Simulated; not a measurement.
# Se10Ge2, LDA: a self-consistent calculation at fixed positions

Program: an electronic-structure code (development build), plane waves with its own PAW datasets. The cell is a known structure type with other elements put in, at an estimated volume, with no exact symmetry. It was generated, and needn't be a real material.

## Input

Lengths are in Å, energies in eV and positions fractional. Keys for the starting density, mixing and convergence are left out.

```yaml
crystal:
  lattice:
    - [3.66830111, 6.43175764, 0.01904869]
    - [-3.46978086, 6.31714175, -0.25072576]
    - [0.28850436, -0.14304502, 7.92469118]
  atoms:
    - { symbol: Se, position: [0.357264, 0.333893, 0.542658] }
    - { symbol: Se, position: [0.682717, 0.647518, 0.031556] }
    - { symbol: Se, position: [0.331961, 0.328771, 0.961109] }
    - { symbol: Se, position: [0.691935, 0.660229, 0.458317] }
    - { symbol: Ge, position: [0.328368, 0.325423, 0.255724] }
    - { symbol: Ge, position: [0.651784, 0.65911, 0.731574] }
    - { symbol: Se, position: [0.147452, 0.160206, 0.244562] }
    - { symbol: Se, position: [0.851356, 0.308431, 0.734632] }
    - { symbol: Se, position: [0.68514, 0.162423, 0.247688] }
    - { symbol: Se, position: [0.847219, 0.826666, 0.747379] }
    - { symbol: Se, position: [0.165543, 0.681951, 0.25079] }
    - { symbol: Se, position: [0.300795, 0.862951, 0.759546] }
kpoints:
  mp_grid: { grid: [3, 3, 3], shift: [0.5, 0.0, 0.0] }
magnetization:
  spin_polarized: false
scf:
  occupations: { method: fermi_dirac }
  lower_state_search: "off"
hamiltonian:
  pseudopotentials: { kind: paw }
  xc: lda
basis:
  ecutwfc: 420
```

## Result

- Free energy: -62253.4678 eV per cell, -5187.7890 eV per atom (its zero depends on the PAW datasets)
- Energy extrapolated to zero smearing: -62253.1777 eV per cell
- Valence electrons: 188
- k-points at the start of the run: 14
- Spin: not polarised

Electrons near each atom are the smooth valence density's integral over a sphere (radii in Å: Se 1.40, Ge 1.40). The spheres may overlap, only waves up to 11 Å⁻¹ are summed, and the values aren't ionic charges.

| Atom | Electrons |
|---|---|
| Se 1 | 14.75 |
| Se 2 | 14.66 |
| Se 3 | 14.71 |
| Se 4 | 14.86 |
| Ge 5 | 13.86 |
| Ge 6 | 13.91 |
| Se 7 | 14.86 |
| Se 8 | 14.91 |
| Se 9 | 14.80 |
| Se 10 | 14.74 |
| Se 11 | 14.86 |
| Se 12 | 14.85 |

Long-wave Fourier components of the smooth valence density, as its integral over the cell times exp(-iG·r), in electrons:

| h k l | d, Å | Re | Im |
|---|---|---|---|
| 0 0 1 | 7.904 | -1.81 | 0.59 |
| 1 1 0 | 6.369 | -20.4 | -1.49 |
| 1 0 0 | 6.306 | -17.8 | 0.91 |
| 0 1 0 | 6.128 | -22.7 | -3.12 |
| 1 1 -1 | 5.054 | -30.4 | -1.32 |
| 0 1 -1 | 5.050 | 31.4 | -1.19 |
| 1 0 1 | 5.048 | -27.0 | -5.10 |
| 1 1 1 | 4.870 | 29.4 | -1.51 |
| 1 0 -1 | 4.819 | 28.6 | -3.39 |
| 0 1 1 | 4.660 | -27.6 | 0.24 |
| 0 0 2 | 3.952 | -52.3 | -3.24 |
| 2 1 0 | 3.702 | 44.8 | -7.59 |
| 1 2 0 | 3.594 | 44.6 | -2.31 |
| 1 -1 0 | 3.560 | 45.1 | -8.16 |

This state isn't known to be the ground state.
